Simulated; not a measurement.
# V2F6, r2SCAN +U: a self-consistent calculation at fixed positions

Program: an electronic-structure code (development build), plane waves with its own PAW datasets. The cell matches entry 1000468 of the Crystallography Open Database, at 0.998 times its volume per atom.

## Input

Lengths are in Å, energies in eV and positions fractional. Keys for the starting density, mixing and convergence are left out.

```yaml
crystal:
  lattice:
    - [2.58228339, 1.49087891, 4.47635427]
    - [-2.58228339, 1.49087891, 4.47635427]
    - [0.0, -2.98176782, 4.47635427]
  atoms:
    - { symbol: V, position: [0.0, 0.0, 0.0], spin: 2.0 }
    - { symbol: V, position: [0.5, 0.5, 0.5], spin: -2.0 }
    - { symbol: F, position: [0.6501, 0.8499, 0.25] }
    - { symbol: F, position: [0.25, 0.6501, 0.8499] }
    - { symbol: F, position: [0.8499, 0.25, 0.6501] }
    - { symbol: F, position: [0.3499, 0.1501, 0.75] }
    - { symbol: F, position: [0.75, 0.3499, 0.1501] }
    - { symbol: F, position: [0.1501, 0.75, 0.3499] }
kpoints:
  mp_grid: { grid: [4, 4, 4], shift: [0.0, 0.0, 0.0] }
magnetization:
  spin_polarized: true
scf:
  occupations: { method: tetrahedron }
hamiltonian:
  pseudopotentials: { kind: paw }
  xc: r2scan
  hubbard:
    projectors: all-electron-ortho-atomic
    sites: [{ species: V, l: d, u_eff: 4.63 }]
basis:
  ecutwfc: 500
```

## Result

- Free energy: -10697.3256 eV per cell, -1337.1657 eV per atom (its zero depends on the PAW datasets)
- Valence electrons: 68
- k-points at the start of the run: 14
- Spin: collinear
- Total spin moment of the cell: about 0.0 μB

Electrons near each atom are the smooth valence density's integral over a sphere (radii in Å: V 1.40, F 0.96). The spheres may overlap, only waves up to 11 Å⁻¹ are summed, and the values aren't ionic charges. The spin moments are the program's own, from other spheres that don't overlap.

| Atom | Electrons | Spin moment, μB |
|---|---|---|
| V 1 | 12.77 | 1.55 |
| V 2 | 12.77 | -1.55 |
| F 3 | 6.81 | 0.00 |
| F 4 | 6.81 | 0.00 |
| F 5 | 6.81 | 0.00 |
| F 6 | 6.81 | 0.00 |
| F 7 | 6.81 | 0.00 |
| F 8 | 6.81 | 0.00 |

Long-wave Fourier components of the smooth valence density, as its integral over the cell times exp(-iG·r), in electrons:

| h k l | d, Å | Re | Im |
|---|---|---|---|
| 1 1 0 | 3.722 | 25.8 | 0.00 |
| 0 1 1 | 3.722 | 25.8 | 0.00 |
| 1 0 1 | 3.722 | 25.8 | 0.00 |
| 1 2 1 | 2.685 | 8.68 | 0.00 |
| 1 1 2 | 2.685 | 8.68 | 0.00 |
| 2 1 1 | 2.685 | 8.68 | 0.00 |
| 0 1 -1 | 2.582 | 1.30 | 0.00 |
| 1 0 -1 | 2.582 | 1.30 | 0.00 |
| 1 -1 0 | 2.582 | 1.30 | 0.00 |
| 2 2 2 | 2.238 | -14.0 | 0.00 |
| 1 2 0 | 2.237 | -19.1 | 0.00 |
| 0 1 2 | 2.237 | -19.1 | 0.00 |
| 0 2 1 | 2.237 | 19.1 | 0.00 |
| 1 0 2 | 2.237 | 19.1 | 0.00 |

This state isn't known to be the ground state.
